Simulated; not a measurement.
# Cs2Ni2Br6, PBE: a self-consistent calculation at fixed positions

Program: an electronic-structure code (development build), plane waves with its own PAW datasets. The cell matches entry 1562944 of the Crystallography Open Database, at 0.988 times its volume per atom.

## Input

Lengths are in Å, energies in eV and positions fractional. Keys for the starting density, mixing and convergence are left out.

```yaml
crystal:
  lattice:
    - [7.401398, 0.0, 0.0]
    - [-3.700699, 6.409801, 0.0]
    - [0.0, 0.0, 6.177426]
  atoms:
    - { symbol: Cs, position: [0.3333, 0.6667, 0.75] }
    - { symbol: Cs, position: [0.6666, 0.3333, 0.25] }
    - { symbol: Ni, position: [0.0, 0.0, 0.0] }
    - { symbol: Ni, position: [0.0, 0.0, 0.5] }
    - { symbol: Br, position: [0.15752, 0.31504, 0.25] }
    - { symbol: Br, position: [0.84248, 0.15752, 0.75] }
    - { symbol: Br, position: [0.68496, 0.84248, 0.25] }
    - { symbol: Br, position: [0.84248, 0.68496, 0.75] }
    - { symbol: Br, position: [0.15752, 0.84248, 0.25] }
    - { symbol: Br, position: [0.31504, 0.15752, 0.75] }
kpoints:
  mp_grid: { grid: [3, 3, 3], shift: [0.0, 0.0, 0.5] }
magnetization:
  spin_polarized: false
scf:
  occupations: { method: fermi_dirac }
  lower_state_search: "off"
hamiltonian:
  pseudopotentials: { kind: paw }
  xc: pbe
basis:
  ecutwfc: 420
```

## Result

- Free energy: -39728.8294 eV per cell, -3972.8829 eV per atom (its zero depends on the PAW datasets)
- Energy extrapolated to zero smearing: -39728.6289 eV per cell
- Valence electrons: 96
- k-points at the start of the run: 8
- Spin: not polarised

Electrons near each atom are the smooth valence density's integral over a sphere (radii in Å: Cs 1.40, Ni 1.38, Br 1.40). The spheres may overlap, only waves up to 11 Å⁻¹ are summed, and the values aren't ionic charges.

| Atom | Electrons |
|---|---|
| Cs 1 | 6.68 |
| Cs 2 | 6.68 |
| Ni 3 | 17.35 |
| Ni 4 | 17.35 |
| Br 5 | 6.10 |
| Br 6 | 6.10 |
| Br 7 | 6.10 |
| Br 8 | 6.10 |
| Br 9 | 6.10 |
| Br 10 | 6.10 |

Long-wave Fourier components of the smooth valence density, as its integral over the cell times exp(-iG·r), in electrons:

| h k l | d, Å | Re | Im |
|---|---|---|---|
| 0 1 0 | 6.410 | 34.7 | 0.00 |
| 1 0 0 | 6.410 | 34.7 | 0.00 |
| 1 -1 0 | 6.410 | 34.7 | 0.00 |
| 0 1 1 | 4.448 | -1.97 | 0.00 |
| 0 1 -1 | 4.448 | 1.97 | 0.00 |
| 1 0 1 | 4.448 | 1.97 | 0.00 |
| 1 0 -1 | 4.448 | -1.97 | 0.00 |
| 1 -1 1 | 4.448 | -1.97 | 0.00 |
| 1 -1 -1 | 4.448 | 1.97 | 0.00 |
| 1 1 0 | 3.701 | 30.1 | 0.00 |
| 1 -2 0 | 3.701 | 30.1 | 0.00 |
| 2 -1 0 | 3.701 | 30.1 | 0.01 |
| 0 2 0 | 3.205 | 15.0 | 0.00 |
| 2 0 0 | 3.205 | 15.0 | 0.00 |

This state isn't known to be the ground state.
